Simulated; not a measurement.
# Cu2Ti4S8I, a composed functional: a self-consistent calculation at fixed positions

Program: an electronic-structure code (development build), plane waves with its own PAW datasets. The cell is a crystal's, with a point defect. It was generated, and needn't be a real material.

## Input

Lengths are in Å, energies in eV and positions fractional. Keys for the starting density, mixing and convergence are left out.

```yaml
crystal:
  lattice:
    - [-0.05882, 5.200437, 5.38166]
    - [5.383948, -0.069038, 5.391878]
    - [5.244349, 5.071056, 0.070561]
  atoms:
    - { symbol: Cu, position: [0.131812, 0.131568, 0.108303] }
    - { symbol: Cu, position: [0.865002, 0.86995, 0.877966] }
    - { symbol: Ti, position: [0.522962, 0.481288, 0.514864] }
    - { symbol: Ti, position: [0.994935, 0.499846, 0.511701] }
    - { symbol: Ti, position: [0.493117, 0.510763, 0.013866] }
    - { symbol: Ti, position: [0.50301, 0.022702, 0.48542] }
    - { symbol: S, position: [0.260375, 0.25031, 0.268057] }
    - { symbol: S, position: [0.285379, 0.727793, 0.73172] }
    - { symbol: S, position: [0.262864, 0.244461, 0.743077] }
    - { symbol: S, position: [0.714977, 0.262655, 0.757406] }
    - { symbol: S, position: [0.751243, 0.254993, 0.235189] }
    - { symbol: S, position: [0.741992, 0.745933, 0.740848] }
    - { symbol: S, position: [0.247152, 0.73256, 0.272479] }
    - { symbol: S, position: [0.724821, 0.750239, 0.274696] }
    - { symbol: I, position: [0.130492, 0.903003, 0.493889] }
kpoints:
  mp_grid: { grid: [3, 3, 3], shift: [0.5, 0.5, 0.0] }
magnetization:
  spin_polarized: false
scf:
  occupations: { method: methfessel_paxton, width: 0.0104 }
  lower_state_search: "off"
hamiltonian:
  pseudopotentials: { kind: paw }
  xc: { exchange: { rpbe: 0.82, slater: 0.18 }, correlation: pbesol }
basis:
  ecutwfc: 420
```

## Result

- Free energy: -37894.6590 eV per cell, -2526.3106 eV per atom (its zero depends on the PAW datasets)
- Energy extrapolated to zero smearing: -37894.6590 eV per cell
- Valence electrons: 151
- k-points at the start of the run: 14
- Spin: not polarised

Electrons near each atom are the smooth valence density's integral over a sphere (radii in Å: Cu 1.40, Ti 1.40, S 1.32, I 1.40). The spheres may overlap, only waves up to 11 Å⁻¹ are summed, and the values aren't ionic charges.

| Atom | Electrons |
|---|---|
| Cu 1 | 18.80 |
| Cu 2 | 18.58 |
| Ti 3 | 10.92 |
| Ti 4 | 10.62 |
| Ti 5 | 10.73 |
| Ti 6 | 10.77 |
| S 7 | 5.44 |
| S 8 | 5.87 |
| S 9 | 5.41 |
| S 10 | 5.39 |
| S 11 | 5.35 |
| S 12 | 5.39 |
| S 13 | 5.68 |
| S 14 | 5.35 |
| I 15 | 15.85 |

Long-wave Fourier components of the smooth valence density, as its integral over the cell times exp(-iG·r), in electrons:

| h k l | d, Å | Re | Im |
|---|---|---|---|
| 0 1 0 | 6.187 | 13.6 | 6.06 |
| 1 0 0 | 6.175 | 9.17 | -8.75 |
| 1 1 1 | 6.079 | -18.2 | 0.13 |
| 0 0 1 | 5.973 | -10.9 | 0.55 |
| 1 1 0 | 5.351 | 10.5 | -2.00 |
| 0 1 1 | 5.340 | -10.0 | -9.22 |
| 1 0 1 | 5.167 | -9.59 | 8.76 |
| 1 2 1 | 3.809 | -42.5 | -6.94 |
| 1 -1 0 | 3.786 | 33.6 | -13.4 |
| 1 0 -1 | 3.751 | 24.0 | 7.04 |
| 2 1 1 | 3.739 | -38.1 | 4.85 |
| 0 1 -1 | 3.695 | 21.6 | -4.98 |
| 1 1 2 | 3.645 | -19.9 | -8.52 |
| 0 2 1 | 3.256 | -38.4 | -11.4 |

This state isn't known to be the ground state.
